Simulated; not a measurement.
# Sr2S2O6, HSE06: a self-consistent calculation at fixed positions

Program: an electronic-structure code (development build), plane waves with its own PAW datasets. The cell is a known structure type with other elements put in, then strained and with its atoms displaced. It was generated, and needn't be a real material.

## Input

Lengths are in Å, energies in eV and positions fractional. Keys for the starting density, mixing and convergence are left out.

```yaml
crystal:
  lattice:
    - [6.539832, -0.005396, -0.016745]
    - [-0.004496, 5.370789, 0.004495]
    - [-1.338309, 0.004585, 4.203862]
  atoms:
    - { symbol: Sr, position: [0.675837, 0.226976, 0.343588] }
    - { symbol: Sr, position: [0.308702, 0.750183, 0.704898] }
    - { symbol: S, position: [0.140025, 0.234137, 0.078313] }
    - { symbol: S, position: [0.842704, 0.744102, 0.930919] }
    - { symbol: O, position: [0.116938, 0.271072, 0.671795] }
    - { symbol: O, position: [0.884819, 0.759703, 0.324095] }
    - { symbol: O, position: [0.339519, 0.500169, 0.137493] }
    - { symbol: O, position: [0.68085, 0.002996, 0.842162] }
    - { symbol: O, position: [0.656664, 0.520453, 0.803013] }
    - { symbol: O, position: [0.30251, 0.003118, 0.149139] }
kpoints:
  mp_grid: { grid: [2, 2, 3], shift: [0, 0, 0] }
magnetization:
  spin_polarized: false
scf:
  occupations: { method: fermi_dirac }
hamiltonian:
  pseudopotentials: { kind: paw }
  xc: hse06
basis:
  ecutwfc: 420
```

## Result

The hybrid ran on the mesh above. Its free energy and density were then corrected to a 3×4×4 mesh, by adding the change that a PBE run showed between the two meshes.

- Free energy: -12304.4393 eV per cell, -1230.4439 eV per atom (its zero depends on the PAW datasets)
- Valence electrons: 68
- k-points at the start of the run: 8
- Spin: not polarised

Electrons near each atom are the smooth valence density's integral over a sphere (radii in Å: Sr 1.40, S 1.32, O 0.95). The spheres may overlap, only waves up to 11 Å⁻¹ are summed, and the values aren't ionic charges.

| Atom | Electrons |
|---|---|
| Sr 1 | 8.01 |
| Sr 2 | 8.08 |
| S 3 | 6.13 |
| S 4 | 6.45 |
| O 5 | 5.63 |
| O 6 | 5.71 |
| O 7 | 5.63 |
| O 8 | 5.74 |
| O 9 | 5.74 |
| O 10 | 5.83 |

Long-wave Fourier components of the smooth valence density, as its integral over the cell times exp(-iG·r), in electrons:

| h k l | d, Å | Re | Im |
|---|---|---|---|
| 1 0 0 | 6.227 | -2.77 | -0.37 |
| 0 1 0 | 5.371 | 0.90 | 0.67 |
| 0 0 1 | 4.200 | 7.27 | 1.77 |
| 1 0 -1 | 4.114 | -1.24 | -1.67 |
| 1 -1 0 | 4.069 | 2.82 | 1.06 |
| 1 1 0 | 4.065 | -0.28 | 1.09 |
| 0 1 1 | 3.311 | -3.18 | -0.63 |
| 0 1 -1 | 3.306 | 4.51 | 3.90 |
| 1 -1 -1 | 3.270 | 14.7 | 1.93 |
| 1 1 -1 | 3.262 | -12.6 | -0.81 |
| 2 0 0 | 3.113 | -17.1 | -1.55 |
| 1 0 1 | 3.074 | -5.21 | -3.46 |
| 2 0 -1 | 2.974 | -16.5 | 3.28 |
| 2 -1 0 | 2.695 | 14.2 | 0.48 |

This state isn't known to be the ground state.
